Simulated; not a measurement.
# Th6Ge4, PBE +U: a self-consistent calculation at fixed positions

Program: an electronic-structure code (development build), plane waves with its own PAW datasets. The cell matches entry 1539178 of the Crystallography Open Database, at 1.013 times its volume per atom.

## Input

Lengths are in Å, energies in eV and positions fractional. Keys for the starting density, mixing and convergence are left out.

```yaml
crystal:
  lattice:
    - [7.98566, 0.0, 0.0]
    - [0.0, 7.98566, 0.0]
    - [0.0, 0.0, 4.212282]
  atoms:
    - { symbol: Th, position: [0.0, 0.0, 0.0] }
    - { symbol: Th, position: [0.5, 0.5, 0.0] }
    - { symbol: Th, position: [0.18, 0.68, 0.5] }
    - { symbol: Th, position: [0.32, 0.18, 0.5] }
    - { symbol: Th, position: [0.82, 0.32, 0.5] }
    - { symbol: Th, position: [0.68, 0.82, 0.5] }
    - { symbol: Ge, position: [0.39, 0.89, 0.0] }
    - { symbol: Ge, position: [0.11, 0.39, 0.0] }
    - { symbol: Ge, position: [0.61, 0.11, 0.0] }
    - { symbol: Ge, position: [0.89, 0.61, 0.0] }
kpoints:
  mp_grid: { grid: [3, 3, 4], shift: [0.5, 0.5, 0.5] }
magnetization:
  spin_polarized: false
scf:
  occupations: { method: fermi_dirac, width: 0.1167 }
  lower_state_search: "off"
hamiltonian:
  pseudopotentials: { kind: paw }
  xc: pbe
  hubbard:
    projectors: all-electron-ortho-atomic
    sites: [{ species: Th, l: f, u_eff: 6.17 }]
basis:
  ecutwfc: 420
```

## Result

- Free energy: -96583.6515 eV per cell, -9658.3651 eV per atom (its zero depends on the PAW datasets)
- Energy extrapolated to zero smearing: -96583.5148 eV per cell
- Valence electrons: 128
- k-points at the start of the run: 6
- Spin: not polarised

Electrons near each atom are the smooth valence density's integral over a sphere (radii in Å: Th 1.40, Ge 1.40). The spheres may overlap, only waves up to 11 Å⁻¹ are summed, and the values aren't ionic charges.

| Atom | Electrons |
|---|---|
| Th 1 | 8.55 |
| Th 2 | 8.55 |
| Th 3 | 8.51 |
| Th 4 | 8.51 |
| Th 5 | 8.51 |
| Th 6 | 8.51 |
| Ge 7 | 13.12 |
| Ge 8 | 13.12 |
| Ge 9 | 13.12 |
| Ge 10 | 13.12 |

Eigenvalues of the Hubbard occupation matrices (for one spin):

- Th 1 5f: 0.01 0.01 0.01 0.01 0.01 0.01 0.01
- Th 2 5f: 0.01 0.01 0.01 0.01 0.01 0.01 0.01
- Th 3 5f: 0.01 0.01 0.01 0.01 0.01 0.02 0.02
- Th 4 5f: 0.01 0.01 0.01 0.01 0.01 0.02 0.02
- Th 5 5f: 0.01 0.01 0.01 0.01 0.01 0.02 0.02
- Th 6 5f: 0.01 0.01 0.01 0.01 0.01 0.02 0.02

Long-wave Fourier components of the smooth valence density, as its integral over the cell times exp(-iG·r), in electrons:

| h k l | d, Å | Re | Im |
|---|---|---|---|
| 1 1 0 | 5.647 | -18.7 | 0.00 |
| 1 -1 0 | 5.647 | -18.7 | 0.00 |
| 0 0 1 | 4.212 | 32.7 | 0.00 |
| 0 2 0 | 3.993 | 5.07 | 0.00 |
| 2 0 0 | 3.993 | 5.07 | 0.00 |
| 1 2 0 | 3.571 | 12.4 | 0.00 |
| 1 -2 0 | 3.571 | -12.4 | 0.00 |
| 2 1 0 | 3.571 | -12.4 | 0.00 |
| 2 -1 0 | 3.571 | 12.4 | 0.00 |
| 1 1 1 | 3.376 | -11.8 | 0.00 |
| 1 1 -1 | 3.376 | -11.8 | 0.00 |
| 1 -1 1 | 3.376 | -11.8 | 0.00 |
| 1 -1 -1 | 3.376 | -11.8 | 0.00 |
| 0 2 1 | 2.898 | 22.6 | 0.00 |

This state isn't known to be the ground state.
